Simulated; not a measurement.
# OS, a composed functional: a self-consistent calculation at fixed positions

Program: an electronic-structure code (development build), plane waves with its own PAW datasets. The system is an isolated atom, molecule or cluster in a periodic box.

## Input

Lengths are in Å, energies in eV and positions fractional. Keys for the starting density, mixing and convergence are left out.

```yaml
crystal:
  lattice:
    - [12.148273, 0.0, 0.0]
    - [0.0, 12.148273, 0.0]
    - [0.0, 0.0, 12.148273]
  atoms:
    - { symbol: O, position: [0.5, 0.5, 0.435844374], spin: 1.0 }
    - { symbol: S, position: [0.5, 0.5, 0.564155626], spin: 1.0 }
kpoints:
  mp_grid: { grid: [1, 1, 1], shift: [0.0, 0.0, 0.0] }
magnetization:
  spin_polarized: true
scf:
  occupations: { method: fermi_dirac }
hamiltonian:
  pseudopotentials: { kind: paw }
  xc: { exchange: r2scan, correlation: pbesol }
basis:
  ecutwfc: 500
```

## Result

- Free energy: -1475.4755 eV per cell, -737.7378 eV per atom (its zero depends on the PAW datasets)
- Energy extrapolated to zero smearing: -1475.4755 eV per cell
- Valence electrons: 12
- k-points at the start of the run: 1
- Spin: collinear
- Total spin moment of the cell: about 2.0 μB

Electrons near each atom are the smooth valence density's integral over a sphere (radii in Å: O 0.95, S 1.32). The spheres may overlap, only waves up to 11 Å⁻¹ are summed, and the values aren't ionic charges. The spin moments are the program's own, from other spheres that don't overlap.

| Atom | Electrons | Spin moment, μB |
|---|---|---|
| O 1 | 5.64 | 0.60 |
| S 2 | 5.74 | 0.28 |

Long-wave Fourier components of the smooth valence density, as its integral over the cell times exp(-iG·r), in electrons:

| h k l | d, Å | Re | Im |
|---|---|---|---|
| 0 0 1 | 12.148 | -10.6 | -0.22 |
| 0 1 0 | 12.148 | -11.6 | 0.00 |
| 1 0 0 | 12.148 | -11.6 | 0.00 |
| 0 1 1 | 8.590 | 10.2 | 0.28 |
| 0 1 -1 | 8.590 | 10.2 | -0.28 |
| 1 0 1 | 8.590 | 10.2 | 0.28 |
| 1 0 -1 | 8.590 | 10.2 | -0.28 |
| 1 1 0 | 8.590 | 11.1 | 0.00 |
| 1 -1 0 | 8.590 | 11.1 | 0.00 |
| 1 1 1 | 7.014 | -9.87 | -0.34 |
| 1 1 -1 | 7.014 | -9.87 | 0.34 |
| 1 -1 1 | 7.014 | -9.87 | -0.34 |
| 1 -1 -1 | 7.014 | -9.87 | 0.34 |
| 0 0 2 | 6.074 | 7.14 | 0.67 |

This state isn't known to be the ground state.
